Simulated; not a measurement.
# O2Sb4Ba4Ta4, r2SCAN: a self-consistent calculation at fixed positions

Program: an electronic-structure code (development build), plane waves with its own PAW datasets. The cell is a known structure type with other elements put in, at an estimated volume. It was generated, and needn't be a real material.

## Input

Lengths are in Å, energies in eV and positions fractional. Keys for the starting density, mixing and convergence are left out.

```yaml
crystal:
  lattice:
    - [4.722032, 0.0, 0.0]
    - [-2.361016, 4.0894, 0.0]
    - [0.0, 0.0, 20.091194]
  atoms:
    - { symbol: O, position: [0.3333, 0.6667, 0.75] }
    - { symbol: O, position: [0.6666, 0.3333, 0.25] }
    - { symbol: Sb, position: [0.3333, 0.6667, 0.3873] }
    - { symbol: Sb, position: [0.6666, 0.3333, 0.8873] }
    - { symbol: Sb, position: [0.3333, 0.6667, 0.1127] }
    - { symbol: Sb, position: [0.6667, 0.3334, 0.6127] }
    - { symbol: Ba, position: [0.0, 0.0, 0.25] }
    - { symbol: Ba, position: [0.0, 0.0, 0.75] }
    - { symbol: Ba, position: [0.0, 0.0, 0.0] }
    - { symbol: Ba, position: [0.0, 0.0, 0.5] }
    - { symbol: Ta, position: [0.3333, 0.6667, 0.6495] }
    - { symbol: Ta, position: [0.6666, 0.3333, 0.1495] }
    - { symbol: Ta, position: [0.3333, 0.6667, 0.8505] }
    - { symbol: Ta, position: [0.6667, 0.3334, 0.3505] }
kpoints:
  mp_grid: { grid: [5, 5, 1], shift: [0.0, 0.0, 0.0] }
magnetization:
  spin_polarized: false
scf:
  occupations: { method: fermi_dirac }
  lower_state_search: "off"
hamiltonian:
  pseudopotentials: { kind: paw }
  xc: r2scan
basis:
  ecutwfc: 500
```

## Result

- Free energy: -90772.9360 eV per cell, -6483.7811 eV per atom (its zero depends on the PAW datasets)
- Energy extrapolated to zero smearing: -90772.6693 eV per cell
- Valence electrons: 164
- k-points at the start of the run: 13
- Spin: not polarised

Electrons near each atom are the smooth valence density's integral over a sphere (radii in Å: O 0.95, Sb 1.40, Ba 1.40, Ta 1.40). The spheres may overlap, only waves up to 11 Å⁻¹ are summed, and the values aren't ionic charges.

| Atom | Electrons |
|---|---|
| O 1 | 5.77 |
| O 2 | 5.77 |
| Sb 3 | 13.29 |
| Sb 4 | 13.29 |
| Sb 5 | 13.29 |
| Sb 6 | 13.29 |
| Ba 7 | 7.47 |
| Ba 8 | 7.47 |
| Ba 9 | 7.38 |
| Ba 10 | 7.38 |
| Ta 11 | 11.19 |
| Ta 12 | 11.19 |
| Ta 13 | 11.19 |
| Ta 14 | 11.19 |

Long-wave Fourier components of the smooth valence density, as its integral over the cell times exp(-iG·r), in electrons:

| h k l | d, Å | Re | Im |
|---|---|---|---|
| 0 0 2 | 10.046 | -17.6 | 0.00 |
| 0 0 4 | 5.023 | -42.3 | 0.00 |
| 0 1 0 | 4.089 | -23.2 | 0.01 |
| 1 0 0 | 4.089 | -23.2 | -0.01 |
| 1 -1 0 | 4.089 | -23.2 | -0.01 |
| 0 1 1 | 4.007 | -8.18 | 0.00 |
| 0 1 -1 | 4.007 | 8.19 | 0.00 |
| 1 0 1 | 4.007 | 8.18 | 0.00 |
| 1 0 -1 | 4.007 | -8.19 | -0.01 |
| 1 -1 1 | 4.007 | -8.18 | 0.00 |
| 1 -1 -1 | 4.007 | 8.18 | 0.00 |
| 0 1 2 | 3.788 | 6.63 | 0.00 |
| 0 1 -2 | 3.788 | 6.62 | 0.00 |
| 1 0 2 | 3.788 | 6.63 | 0.00 |

This state isn't known to be the ground state.
